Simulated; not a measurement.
# F2Si4, r2SCAN: a self-consistent calculation at fixed positions

Program: an electronic-structure code (development build), plane waves with its own PAW datasets. The cell is a known structure type with other elements put in, then strained and with its atoms displaced. It was generated, and needn't be a real material.

## Input

Lengths are in Å, energies in eV and positions fractional. Keys for the starting density, mixing and convergence are left out.

```yaml
crystal:
  lattice:
    - [-4.043753, 2.349104, -0.001669]
    - [0.002756, 2.350878, 4.184309]
    - [4.044563, 2.3505, 0.002876]
  atoms:
    - { symbol: F, position: [0.992437, 0.05113, 0.995327] }
    - { symbol: F, position: [0.712362, 0.519819, 0.197175] }
    - { symbol: Si, position: [0.621033, 0.978797, 0.316617] }
    - { symbol: Si, position: [0.306857, 0.996157, 0.641017] }
    - { symbol: Si, position: [0.123101, 0.494365, 0.884142] }
    - { symbol: Si, position: [0.382539, 0.502747, 0.591641] }
kpoints:
  mp_grid: { grid: [5, 4, 5], shift: [0.0, 0.0, 0.0] }
magnetization:
  spin_polarized: false
scf:
  occupations: { method: fermi_dirac, width: 0.0319 }
  lower_state_search: "off"
hamiltonian:
  pseudopotentials: { kind: paw }
  xc: r2scan
total_charge: -1
basis:
  ecutwfc: 500
```

## Result

- Free energy: -4160.4754 eV per cell, -693.4126 eV per atom (its zero depends on the PAW datasets)
- Energy extrapolated to zero smearing: -4160.4700 eV per cell
- Valence electrons: 31
- k-points at the start of the run: 51
- Spin: not polarised

Electrons near each atom are the smooth valence density's integral over a sphere (radii in Å: F 0.96, Si 1.40). The spheres may overlap, only waves up to 11 Å⁻¹ are summed, and the values aren't ionic charges.

| Atom | Electrons |
|---|---|
| F 1 | 6.73 |
| F 2 | 6.74 |
| Si 3 | 3.42 |
| Si 4 | 3.41 |
| Si 5 | 3.58 |
| Si 6 | 3.52 |

Long-wave Fourier components of the smooth valence density, as its integral over the cell times exp(-iG·r), in electrons:

| h k l | d, Å | Re | Im |
|---|---|---|---|
| 0 1 0 | 4.184 | -0.30 | -0.88 |
| 1 0 -1 | 4.044 | -1.00 | 0.47 |
| 0 1 1 | 3.657 | 3.01 | 1.65 |
| 1 0 0 | 3.655 | 2.66 | 3.26 |
| 1 1 0 | 3.655 | 4.42 | -5.71 |
| 0 0 1 | 3.654 | 5.86 | -3.57 |
| 1 -1 -1 | 2.909 | 9.36 | 1.90 |
| 1 1 -1 | 2.906 | 9.32 | -2.79 |
| 1 1 1 | 2.350 | 0.15 | -2.86 |
| 0 2 1 | 2.301 | 4.03 | -6.99 |
| 1 -1 0 | 2.300 | 5.74 | -2.35 |
| 1 2 0 | 2.299 | 3.67 | 1.60 |
| 0 1 -1 | 2.299 | 2.18 | -5.51 |
| 1 -1 -2 | 2.253 | 6.16 | 5.93 |

This state isn't known to be the ground state.
